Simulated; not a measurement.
# BiAgCs2Br6, a composed functional: a self-consistent calculation at fixed positions

Program: an electronic-structure code (development build), plane waves with its own PAW datasets. The cell is strained, with displaced atoms. It was generated, and needn't be a real material.

## Input

Lengths are in Å, energies in eV and positions fractional. Keys for the starting density, mixing and convergence are left out.

```yaml
crystal:
  lattice:
    - [-0.02854, 5.644862, 5.660184]
    - [5.635052, -0.014817, 5.646461]
    - [5.62356, 5.619647, -0.003326]
  atoms:
    - { symbol: Bi, position: [0.967038, 0.00425, 0.026216] }
    - { symbol: Ag, position: [0.508887, 0.494643, 0.488041] }
    - { symbol: Cs, position: [0.256517, 0.253652, 0.225915] }
    - { symbol: Cs, position: [0.747083, 0.747454, 0.727834] }
    - { symbol: Br, position: [0.245724, 0.763886, 0.244463] }
    - { symbol: Br, position: [0.269343, 0.742522, 0.7619] }
    - { symbol: Br, position: [0.717747, 0.239006, 0.765331] }
    - { symbol: Br, position: [0.74696, 0.254823, 0.229389] }
    - { symbol: Br, position: [0.249512, 0.24462, 0.739309] }
    - { symbol: Br, position: [0.759732, 0.73809, 0.243834] }
kpoints:
  mp_grid: { grid: [3, 3, 3], shift: [0.0, 0.0, 0.0] }
magnetization:
  spin_polarized: false
scf:
  occupations: { method: cold, width: 0.1226 }
  lower_state_search: "off"
hamiltonian:
  pseudopotentials: { kind: paw }
  xc: { exchange: b88, correlation: lda }
basis:
  ecutwfc: 420
```

## Result

- Free energy: -48735.2945 eV per cell, -4873.5295 eV per atom (its zero depends on the PAW datasets)
- Energy extrapolated to zero smearing: -48735.2945 eV per cell
- Valence electrons: 94
- k-points at the start of the run: 14
- Spin: not polarised

Electrons near each atom are the smooth valence density's integral over a sphere (radii in Å: Bi 1.40, Ag 1.40, Cs 1.40, Br 1.40). The spheres may overlap, only waves up to 11 Å⁻¹ are summed, and the values aren't ionic charges.

| Atom | Electrons |
|---|---|
| Bi 1 | 12.69 |
| Ag 2 | 17.89 |
| Cs 3 | 6.69 |
| Cs 4 | 6.69 |
| Br 5 | 6.12 |
| Br 6 | 6.11 |
| Br 7 | 6.13 |
| Br 8 | 6.19 |
| Br 9 | 6.11 |
| Br 10 | 6.16 |

Long-wave Fourier components of the smooth valence density, as its integral over the cell times exp(-iG·r), in electrons:

| h k l | d, Å | Re | Im |
|---|---|---|---|
| 1 0 0 | 6.545 | -6.74 | 3.26 |
| 0 1 0 | 6.524 | -4.63 | -0.90 |
| 0 0 1 | 6.507 | -2.84 | -3.13 |
| 1 1 1 | 6.502 | -3.30 | -0.67 |
| 1 1 0 | 5.655 | 26.7 | 2.36 |
| 0 1 1 | 5.644 | 26.9 | -1.89 |
| 1 0 1 | 5.639 | 27.1 | -1.79 |
| 1 -1 0 | 4.003 | 25.2 | -0.36 |
| 1 0 -1 | 4.001 | 24.3 | 2.86 |
| 2 1 1 | 3.997 | 25.2 | 0.65 |
| 0 1 -1 | 3.990 | 25.2 | -0.99 |
| 1 2 1 | 3.989 | 25.2 | 1.83 |
| 1 1 2 | 3.975 | 24.9 | 3.61 |
| 2 1 0 | 3.415 | -7.72 | 4.10 |

This state isn't known to be the ground state.
